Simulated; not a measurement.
# Au4Bi4O4, a composed functional: a self-consistent calculation at fixed positions

Program: an electronic-structure code (development build), plane waves with its own PAW datasets. The cell is a known structure type with other elements put in, at an estimated volume. It was generated, and needn't be a real material.

## Input

Lengths are in Å, energies in eV and positions fractional. Keys for the starting density, mixing and convergence are left out.

```yaml
crystal:
  lattice:
    - [0.0, 0.0, 5.405113]
    - [4.614869, -4.614869, 2.702557]
    - [4.614869, 4.614869, -2.702557]
  atoms:
    - { symbol: Au, position: [0.1482, 0.0, 0.2964] }
    - { symbol: Au, position: [0.1482, 0.7036, 0.0] }
    - { symbol: Au, position: [0.8518, 0.0, 0.7036] }
    - { symbol: Au, position: [0.8518, 0.2964, 0.0] }
    - { symbol: Bi, position: [0.5, 0.682, 0.682] }
    - { symbol: Bi, position: [0.182, 0.318, 0.682] }
    - { symbol: Bi, position: [0.5, 0.318, 0.318] }
    - { symbol: Bi, position: [0.818, 0.682, 0.318] }
    - { symbol: O, position: [0.0, 0.378, 0.378] }
    - { symbol: O, position: [0.378, 0.622, 0.378] }
    - { symbol: O, position: [0.0, 0.622, 0.622] }
    - { symbol: O, position: [0.622, 0.378, 0.622] }
kpoints:
  mp_grid: { grid: [4, 3, 3], shift: [0.0, 0.0, 0.0] }
magnetization:
  spin_polarized: false
scf:
  occupations: { method: gaussian, width: 0.0189 }
  lower_state_search: "off"
hamiltonian:
  pseudopotentials: { kind: paw }
  xc: { exchange: b88, correlation: vwn5 }
basis:
  ecutwfc: 420
```

## Result

- Free energy: -105592.3133 eV per cell, -8799.3594 eV per atom (its zero depends on the PAW datasets)
- Energy extrapolated to zero smearing: -105592.3120 eV per cell
- Valence electrons: 160
- k-points at the start of the run: 14
- Spin: not polarised

Electrons near each atom are the smooth valence density's integral over a sphere (radii in Å: Au 1.40, Bi 1.40, O 0.95). The spheres may overlap, only waves up to 11 Å⁻¹ are summed, and the values aren't ionic charges.

| Atom | Electrons |
|---|---|
| Au 1 | 17.82 |
| Au 2 | 17.82 |
| Au 3 | 17.82 |
| Au 4 | 17.82 |
| Bi 5 | 13.00 |
| Bi 6 | 12.99 |
| Bi 7 | 13.00 |
| Bi 8 | 12.99 |
| O 9 | 5.83 |
| O 10 | 5.83 |
| O 11 | 5.83 |
| O 12 | 5.83 |

Long-wave Fourier components of the smooth valence density, as its integral over the cell times exp(-iG·r), in electrons:

| h k l | d, Å | Re | Im |
|---|---|---|---|
| 0 0 1 | 6.526 | -13.0 | 0.00 |
| 0 1 0 | 6.526 | -13.0 | 0.00 |
| 1 0 0 | 4.664 | 26.9 | 0.00 |
| 1 0 -1 | 4.664 | 26.9 | 0.00 |
| 1 1 0 | 4.664 | 26.9 | 0.00 |
| 1 1 -1 | 4.664 | 26.9 | 0.00 |
| 0 1 -1 | 4.615 | 0.78 | 0.00 |
| 0 1 1 | 4.615 | 0.76 | 0.00 |
| 1 0 1 | 3.280 | 3.31 | 0.00 |
| 1 1 1 | 3.280 | 3.31 | 0.00 |
| 1 1 -2 | 3.280 | 3.30 | 0.00 |
| 1 2 -1 | 3.280 | 3.30 | 0.00 |
| 1 0 -2 | 3.280 | 3.30 | 0.00 |
| 1 2 0 | 3.280 | 3.30 | 0.00 |

This state isn't known to be the ground state.
